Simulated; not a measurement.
# Hg2Bi4S8, a composed functional: a self-consistent calculation at fixed positions

Program: an electronic-structure code (development build), plane waves with its own PAW datasets. The cell is a crystal's, with a point defect. It was generated, and needn't be a real material.

## Input

Lengths are in Å, energies in eV and positions fractional. Keys for the starting density, mixing and convergence are left out.

```yaml
crystal:
  lattice:
    - [-0.006332, 4.071067, -0.011321]
    - [7.119849, -2.046583, -0.011862]
    - [-0.433705, 2.070607, -12.272141]
  atoms:
    - { symbol: Hg, position: [0.98241, 0.022905, 0.999207] }
    - { symbol: Hg, position: [0.999648, 0.509205, 0.489901] }
    - { symbol: Bi, position: [0.206954, 0.085699, 0.637144] }
    - { symbol: S, position: [0.729015, 0.916906, 0.375865] }
    - { symbol: Bi, position: [0.340945, 0.571919, 0.869336] }
    - { symbol: Bi, position: [0.630573, 0.44469, 0.123123] }
    - { symbol: Bi, position: [0.645092, 0.307896, 0.945556] }
    - { symbol: S, position: [0.325459, 0.724719, 0.058923] }
    - { symbol: S, position: [0.96875, 0.825165, 0.838647] }
    - { symbol: S, position: [0.911291, 0.150592, 0.148948] }
    - { symbol: S, position: [0.564442, 0.813362, 0.577322] }
    - { symbol: S, position: [0.366923, 0.184326, 0.451279] }
    - { symbol: S, position: [0.833455, 0.36156, 0.693667] }
    - { symbol: S, position: [0.210161, 0.633883, 0.328031] }
kpoints:
  mp_grid: { grid: [5, 3, 2], shift: [0.5, 0.0, 0.5] }
magnetization:
  spin_polarized: false
scf:
  occupations: { method: fermi_dirac }
  lower_state_search: "off"
hamiltonian:
  pseudopotentials: { kind: paw }
  xc: { exchange: { slater: 0.65, rpbe: 0.35 }, correlation: pbesol }
basis:
  ecutwfc: 420
```

## Result

- Free energy: -82764.9895 eV per cell, -5911.7850 eV per atom (its zero depends on the PAW datasets)
- Energy extrapolated to zero smearing: -82764.8839 eV per cell
- Valence electrons: 148
- k-points at the start of the run: 15
- Spin: not polarised

Electrons near each atom are the smooth valence density's integral over a sphere (radii in Å: Hg 1.40, Bi 1.40, S 1.32). The spheres may overlap, only waves up to 11 Å⁻¹ are summed, and the values aren't ionic charges.

| Atom | Electrons |
|---|---|
| Hg 1 | 19.04 |
| Hg 2 | 18.60 |
| Bi 3 | 12.74 |
| S 4 | 4.75 |
| Bi 5 | 12.85 |
| Bi 6 | 12.97 |
| Bi 7 | 13.28 |
| S 8 | 5.19 |
| S 9 | 5.28 |
| S 10 | 5.62 |
| S 11 | 5.03 |
| S 12 | 5.13 |
| S 13 | 5.11 |
| S 14 | 5.17 |

Long-wave Fourier components of the smooth valence density, as its integral over the cell times exp(-iG·r), in electrons:

| h k l | d, Å | Re | Im |
|---|---|---|---|
| 0 0 1 | 12.267 | 16.7 | 10.4 |
| 0 1 0 | 7.113 | -11.3 | -11.2 |
| 0 1 -1 | 6.242 | 4.24 | -12.0 |
| 0 0 2 | 6.134 | 42.6 | -1.13 |
| 0 1 1 | 6.068 | 7.71 | -2.20 |
| 0 1 -2 | 4.722 | 12.8 | 4.00 |
| 0 1 2 | 4.572 | -12.9 | -17.5 |
| 0 0 3 | 4.089 | 0.59 | 2.82 |
| 1 -1 1 | 3.877 | 24.2 | 4.64 |
| 1 0 0 | 3.864 | 15.5 | 0.20 |
| 1 0 1 | 3.860 | 1.00 | 14.0 |
| 1 -1 0 | 3.859 | 2.15 | -4.32 |
| 0 1 -3 | 3.596 | 37.3 | -12.9 |
| 0 2 0 | 3.556 | 27.6 | -7.69 |

This state isn't known to be the ground state.
